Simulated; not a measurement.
# V2, PBEsol +U with spin-orbit coupling: a self-consistent calculation at fixed positions

Program: an electronic-structure code (development build), plane waves with its own PAW datasets. The cell is a known structure type with other elements put in, at an estimated volume. It was generated, and needn't be a real material.

## Input

Lengths are in Å, energies in eV and positions fractional. Keys for the starting density, mixing and convergence are left out.

```yaml
crystal:
  lattice:
    - [0.0, 0.0, 3.13051]
    - [3.13051, 0.0, 0.0]
    - [0.0, 3.13051, 0.0]
  atoms:
    - { symbol: V, position: [0.0, 0.0, 0.0], spin: 2, spin_axis: [0.18974, 0.9615, -0.19878] }
    - { symbol: V, position: [0.5, 0.5, 0.5], spin: 2, spin_axis: [0.18974, 0.9615, -0.19878] }
kpoints:
  mp_grid: { grid: [6, 6, 6], shift: [0.0, 0.0, 0.0] }
magnetization:
  noncollinear: true
  spin_orbit: true
scf:
  occupations: { method: fermi_dirac }
hamiltonian:
  pseudopotentials: { kind: paw_fr }
  xc: pbesol
  hubbard:
    projectors: all-electron-ortho-atomic
    sites: [{ species: V, l: d, u_eff: 2.15 }]
basis:
  ecutwfc: 420
```

## Result

- Free energy: -5765.6686 eV per cell, -2882.8343 eV per atom (its zero depends on the PAW datasets)
- Energy extrapolated to zero smearing: -5765.6224 eV per cell
- Valence electrons: 26
- k-points at the start of the run: 216 (the crystal's symmetry wasn't imposed)
- Spin: spinor wavefunctions
- Total spin moment of the cell: about (0.2, 1.6, -0.2) μB

Electrons near each atom are the smooth valence density's integral over a sphere (radii in Å: V 1.40). The spheres may overlap, only waves up to 11 Å⁻¹ are summed, and the values aren't ionic charges. The spin moments are the program's own, under a smooth weight round each atom that overlaps its neighbours', so an atom can show some of a neighbour's spin and they needn't add up to the total.

| Atom | Electrons | Spin moment (x, y, z), μB |
|---|---|---|
| V 1 | 12.21 | 1.05, 0.70, 1.26 |
| V 2 | 12.21 | -0.85, 0.57, -1.47 |

Eigenvalues of the Hubbard occupation matrices (spin and orbital together):

- V 1 3d: 0.14 0.14 0.15 0.16 0.17 0.58 0.58 0.59 0.71 0.75
- V 2 3d: 0.14 0.14 0.15 0.16 0.17 0.58 0.58 0.59 0.71 0.75

Long-wave Fourier components of the smooth valence density, as its integral over the cell times exp(-iG·r), in electrons:

| h k l | d, Å | Re | Im |
|---|---|---|---|
| 0 1 1 | 2.214 | 12.7 | 0.00 |
| 0 1 -1 | 2.214 | 12.7 | 0.00 |
| 1 0 1 | 2.214 | 12.7 | 0.00 |
| 1 0 -1 | 2.214 | 12.7 | 0.00 |
| 1 1 0 | 2.214 | 12.7 | 0.00 |
| 1 -1 0 | 2.214 | 12.7 | 0.00 |
| 0 0 2 | 1.565 | 8.11 | 0.00 |
| 0 2 0 | 1.565 | 8.13 | 0.00 |
| 2 0 0 | 1.565 | 8.11 | 0.00 |
| 1 0 2 | 1.400 | -0.04 | 0.00 |
| 1 0 -2 | 1.400 | 0.04 | 0.00 |
| 2 0 1 | 1.400 | -0.04 | 0.00 |
| 2 0 -1 | 1.400 | 0.04 | 0.00 |
| 1 1 2 | 1.278 | 5.34 | 0.00 |

This state isn't known to be the ground state.
